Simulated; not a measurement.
# Fe2In4S8, r2SCAN: a self-consistent calculation at fixed positions

Program: an electronic-structure code (development build), plane waves with its own PAW datasets. The cell is strained, with displaced atoms. It was generated, and needn't be a real material.

## Input

Lengths are in Å, energies in eV and positions fractional. Keys for the starting density, mixing and convergence are left out.

```yaml
crystal:
  lattice:
    - [-0.040521, 5.485045, 5.380879]
    - [5.347736, -0.031565, 5.371923]
    - [5.313557, 5.44191, 0.002614]
  atoms:
    - { symbol: Fe, position: [0.015885, 0.994536, 0.01626], spin: 1.2 }
    - { symbol: Fe, position: [0.240962, 0.228933, 0.290172], spin: 1.2 }
    - { symbol: In, position: [0.642488, 0.626328, 0.6188] }
    - { symbol: In, position: [0.129283, 0.619602, 0.631503] }
    - { symbol: In, position: [0.600487, 0.643148, 0.149361] }
    - { symbol: In, position: [0.637732, 0.124439, 0.636706] }
    - { symbol: S, position: [0.368661, 0.403722, 0.384583] }
    - { symbol: S, position: [0.393095, 0.867992, 0.864771] }
    - { symbol: S, position: [0.393028, 0.327202, 0.859614] }
    - { symbol: S, position: [0.869077, 0.388601, 0.883903] }
    - { symbol: S, position: [0.822918, 0.441821, 0.359483] }
    - { symbol: S, position: [0.84108, 0.895395, 0.844656] }
    - { symbol: S, position: [0.375598, 0.883242, 0.360533] }
    - { symbol: S, position: [0.856529, 0.869286, 0.399669] }
kpoints:
  mp_grid: { grid: [3, 3, 3], shift: [0.0, 0.5, 0.0] }
magnetization:
  spin_polarized: true
scf:
  occupations: { method: cold, width: 0.1867 }
hamiltonian:
  pseudopotentials: { kind: paw }
  xc: r2scan
basis:
  ecutwfc: 500
```

## Result

- Free energy: -38672.5006 eV per cell, -2762.3215 eV per atom (its zero depends on the PAW datasets)
- Energy extrapolated to zero smearing: -38672.5006 eV per cell
- Valence electrons: 132
- k-points at the start of the run: 14
- Spin: collinear
- Total spin moment of the cell: about 8.0 μB

Electrons near each atom are the smooth valence density's integral over a sphere (radii in Å: Fe 1.40, In 1.40, S 1.32). The spheres may overlap, only waves up to 11 Å⁻¹ are summed, and the values aren't ionic charges. The spin moments are the program's own, from other spheres that don't overlap.

| Atom | Electrons | Spin moment, μB |
|---|---|---|
| Fe 1 | 15.01 | 3.43 |
| Fe 2 | 15.08 | 3.28 |
| In 3 | 11.42 | 0.00 |
| In 4 | 11.34 | 0.01 |
| In 5 | 11.52 | 0.01 |
| In 6 | 11.65 | 0.01 |
| S 7 | 5.41 | 0.05 |
| S 8 | 5.38 | 0.06 |
| S 9 | 5.40 | 0.05 |
| S 10 | 5.33 | 0.06 |
| S 11 | 5.47 | 0.03 |
| S 12 | 5.46 | 0.04 |
| S 13 | 5.50 | 0.06 |
| S 14 | 5.43 | 0.05 |

Long-wave Fourier components of the smooth valence density, as the integral over the cell of the density times exp(-iG·r), in electrons:

| h k l | d, Å | Re | Im |
|---|---|---|---|
| 1 0 0 | 6.272 | -3.65 | 2.55 |
| 0 1 0 | 6.258 | 0.99 | 3.93 |
| 1 1 1 | 6.210 | -5.04 | -5.24 |
| 0 0 1 | 6.206 | -6.60 | 0.81 |
| 1 0 1 | 5.479 | -2.30 | 0.06 |
| 1 1 0 | 5.375 | -2.46 | -3.60 |
| 0 1 1 | 5.351 | 6.41 | 0.30 |
| 1 -1 0 | 3.855 | 25.3 | -1.66 |
| 2 1 1 | 3.841 | 25.3 | -3.92 |
| 0 1 -1 | 3.833 | 23.6 | 1.36 |
| 1 1 2 | 3.802 | 24.9 | -8.23 |
| 1 0 -1 | 3.794 | 25.1 | -0.33 |
| 1 2 1 | 3.790 | 24.3 | 1.71 |
| 2 0 1 | 3.306 | 29.1 | 17.1 |

This state isn't known to be the ground state.
